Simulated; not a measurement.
# Au4TiZr, PBE with spin-orbit coupling: a self-consistent calculation at fixed positions

Program: an electronic-structure code (development build), plane waves with its own PAW datasets. The cell is a known structure type with other elements put in, then strained and with its atoms displaced. It was generated, and needn't be a real material.

## Input

Lengths are in Å, energies in eV and positions fractional. Keys for the starting density, mixing and convergence are left out.

```yaml
crystal:
  lattice:
    - [5.824648, 0.045186, 0.126876]
    - [0.027178, 3.388261, 0.000621]
    - [0.128956, 0.00105, 5.837306]
  atoms:
    - { symbol: Au, position: [0.254431, 0.006993, 0.327478] }
    - { symbol: Au, position: [0.745179, 0.986013, 0.668884] }
    - { symbol: Ti, position: [0.994035, 0.99261, 0.007604] }
    - { symbol: Au, position: [0.239445, 0.501659, 0.833445] }
    - { symbol: Au, position: [0.756585, 0.499687, 0.165923] }
    - { symbol: Zr, position: [0.003343, 0.511836, 0.49502] }
kpoints:
  mp_grid: { grid: [3, 5, 3], shift: [0.5, 0.0, 0.5] }
magnetization:
  noncollinear: true
  spin_orbit: true
scf:
  occupations: { method: fermi_dirac, width: 0.0121 }
hamiltonian:
  pseudopotentials: { kind: paw_fr }
  xc: pbe
basis:
  ecutwfc: 420
```

## Result

- Free energy: -59428.0238 eV per cell, -9904.6706 eV per atom (its zero depends on the PAW datasets)
- Energy extrapolated to zero smearing: -59428.0226 eV per cell
- Valence electrons: 100
- k-points at the start of the run: 23
- Spin: spinor wavefunctions, with every site's spin moment under 0.01 μB

Electrons near each atom are the smooth valence density's integral over a sphere (radii in Å: Au 1.40, Ti 1.40, Zr 1.40). The spheres may overlap, only waves up to 11 Å⁻¹ are summed, and the values aren't ionic charges.

| Atom | Electrons |
|---|---|
| Au 1 | 18.16 |
| Au 2 | 18.11 |
| Ti 3 | 11.80 |
| Au 4 | 18.09 |
| Au 5 | 18.15 |
| Zr 6 | 11.00 |

Long-wave Fourier components of the smooth valence density, as its integral over the cell times exp(-iG·r), in electrons:

| h k l | d, Å | Re | Im |
|---|---|---|---|
| 0 0 1 | 5.833 | 1.38 | -0.93 |
| 1 0 0 | 5.820 | 20.9 | 0.20 |
| 1 0 1 | 4.213 | 1.72 | -0.13 |
| 1 0 -1 | 4.032 | 2.56 | 0.66 |
| 0 1 0 | 3.388 | 1.17 | 1.57 |
| 1 1 0 | 2.948 | -1.91 | 1.10 |
| 0 1 -1 | 2.930 | -8.03 | 0.03 |
| 0 1 1 | 2.929 | -10.9 | -0.64 |
| 0 0 2 | 2.917 | -10.7 | -0.64 |
| 2 0 0 | 2.910 | -32.3 | -0.33 |
| 1 -1 0 | 2.908 | 0.86 | -0.40 |
| 1 1 1 | 2.655 | -24.0 | -0.88 |
| 1 0 2 | 2.655 | 46.5 | 0.54 |
| 2 0 1 | 2.651 | 3.99 | 0.16 |

This state isn't known to be the ground state.
